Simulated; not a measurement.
# Pt, PBE: a self-consistent calculation at fixed positions

Program: an electronic-structure code (development build), plane waves with its own PAW datasets. The system is an isolated atom, molecule or cluster in a periodic box.

## Input

Lengths are in Å, energies in eV and positions fractional. Keys for the starting density, mixing and convergence are left out.

```yaml
crystal:
  lattice:
    - [8.840894, 0.0, 0.0]
    - [0.0, 8.88124, 0.0]
    - [0.0, 0.0, 9.370293]
  atoms:
    - { symbol: Pt, position: [0.5, 0.5, 0.5], spin: 2.0 }
kpoints:
  mp_grid: { grid: [1, 1, 1], shift: [0.0, 0.0, 0.0] }
magnetization:
  spin_polarized: true
scf:
  occupations: { method: fermi_dirac, width: 0.011 }
hamiltonian:
  pseudopotentials: { kind: paw }
  xc: pbe
basis:
  ecutwfc: 420
```

## Result

- Free energy: -12517.4933 eV per cell, -12517.4933 eV per atom (its zero depends on the PAW datasets)
- Energy extrapolated to zero smearing: -12517.4857 eV per cell
- Valence electrons: 18
- k-points at the start of the run: 1
- Spin: collinear
- Total spin moment of the cell: about 2.0 μB

Electrons near each atom are the smooth valence density's integral over a sphere (radii in Å: Pt 1.40). The spheres may overlap, only waves up to 11 Å⁻¹ are summed, and the values aren't ionic charges. The spin moments are the program's own, from other spheres that don't overlap.

| Atom | Electrons | Spin moment, μB |
|---|---|---|
| Pt 1 | 16.45 | 2.00 |

Long-wave Fourier components of the smooth valence density, as its integral over the cell times exp(-iG·r), in electrons:

| h k l | d, Å | Re | Im |
|---|---|---|---|
| 0 0 1 | 9.370 | -17.0 | 0.00 |
| 0 1 0 | 8.881 | -16.9 | 0.00 |
| 1 0 0 | 8.841 | -16.8 | 0.00 |
| 0 1 1 | 6.446 | 15.9 | 0.00 |
| 0 1 -1 | 6.446 | 15.9 | 0.00 |
| 1 0 1 | 6.431 | 15.9 | 0.00 |
| 1 0 -1 | 6.431 | 15.9 | 0.00 |
| 1 1 0 | 6.266 | 15.8 | 0.00 |
| 1 -1 0 | 6.266 | 15.8 | 0.00 |
| 1 1 1 | 5.208 | -15.0 | 0.00 |
| 1 1 -1 | 5.208 | -15.0 | 0.00 |
| 1 -1 1 | 5.208 | -15.0 | 0.00 |
| 1 -1 -1 | 5.208 | -15.0 | 0.00 |
| 0 0 2 | 4.685 | 14.4 | 0.00 |

This state isn't known to be the ground state.
